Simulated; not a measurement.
# FeKS2O8, a composed functional: a self-consistent calculation at fixed positions

Program: an electronic-structure code (development build), plane waves with its own PAW datasets. The cell is a slab in vacuum. It was generated, and needn't be a real material.

## Input

Lengths are in Å, energies in eV and positions fractional. Keys for the starting density, mixing and convergence are left out.

```yaml
crystal:
  lattice:
    - [4.846161, 0.0, 0.0]
    - [1.478049, 8.913095, 0.0]
    - [0.0, 0.0, 19.73168423]
  atoms:
    - { symbol: Fe, position: [0.220903, 0.150695, 0.53285836] }
    - { symbol: K, position: [0.065712, 0.541139, 0.43833113] }
    - { symbol: S, position: [0.652852, 0.383107, 0.56534295] }
    - { symbol: S, position: [0.80449, 0.902863, 0.50121014] }
    - { symbol: O, position: [0.524789, 0.244804, 0.56922076] }
    - { symbol: O, position: [0.924462, 0.044638, 0.49679466] }
    - { symbol: O, position: [0.508817, 0.502566, 0.52197706] }
    - { symbol: O, position: [0.926487, 0.784004, 0.54603126] }
    - { symbol: O, position: [0.94712, 0.342222, 0.54588344] }
    - { symbol: O, position: [0.810707, 0.849582, 0.43077924] }
    - { symbol: O, position: [0.511322, 0.950542, 0.52130688] }
    - { symbol: O, position: [0.315962, 0.222428, 0.44249998] }
kpoints:
  mp_grid: { grid: [4, 2, 1], shift: [0.0, 0.5, 0.0] }
magnetization:
  spin_polarized: false
scf:
  occupations: { method: fermi_dirac }
  lower_state_search: "off"
hamiltonian:
  pseudopotentials: { kind: paw }
  xc: { exchange: r2scan, correlation: pbesol }
efield:
  axis: 3
  dipole_correction: true
basis:
  ecutwfc: 500
```

## Result

- Free energy: -12402.0326 eV per cell, -1033.5027 eV per atom (its zero depends on the PAW datasets)
- Energy extrapolated to zero smearing: -12401.8303 eV per cell
- Valence electrons: 85
- k-points at the start of the run: 4
- Spin: not polarised

Electrons near each atom are the smooth valence density's integral over a sphere (radii in Å: Fe 1.40, K 1.40, S 1.32, O 0.95). The spheres may overlap, only waves up to 11 Å⁻¹ are summed, and the values aren't ionic charges.

| Atom | Electrons |
|---|---|
| Fe 1 | 15.65 |
| K 2 | 7.80 |
| S 3 | 8.87 |
| S 4 | 10.33 |
| O 5 | 5.95 |
| O 6 | 5.95 |
| O 7 | 5.92 |
| O 8 | 5.97 |
| O 9 | 5.98 |
| O 10 | 5.94 |
| O 11 | 5.96 |
| O 12 | 5.34 |

Long-wave Fourier components of the smooth valence density, as its integral over the cell times exp(-iG·r), in electrons:

| h k l | d, Å | Re | Im |
|---|---|---|---|
| 0 0 1 | 19.732 | -80.5 | 5.06 |
| 0 0 2 | 9.866 | 68.1 | -9.74 |
| 0 1 0 | 8.913 | 9.60 | -16.3 |
| 0 1 1 | 8.123 | -3.53 | 15.9 |
| 0 1 -1 | 8.123 | -16.2 | 14.8 |
| 0 1 2 | 6.614 | -0.77 | -14.1 |
| 0 1 -2 | 6.614 | 21.9 | -11.5 |
| 0 0 3 | 6.577 | -50.4 | 13.7 |
| 0 1 3 | 5.292 | 2.71 | 11.4 |
| 0 1 -3 | 5.292 | -25.4 | 6.97 |
| 0 0 4 | 4.933 | 31.1 | -16.9 |
| 1 0 0 | 4.781 | 6.15 | -0.80 |
| 1 0 1 | 4.646 | -6.75 | -2.69 |
| 1 0 -1 | 4.646 | -5.09 | 4.88 |

This state isn't known to be the ground state.
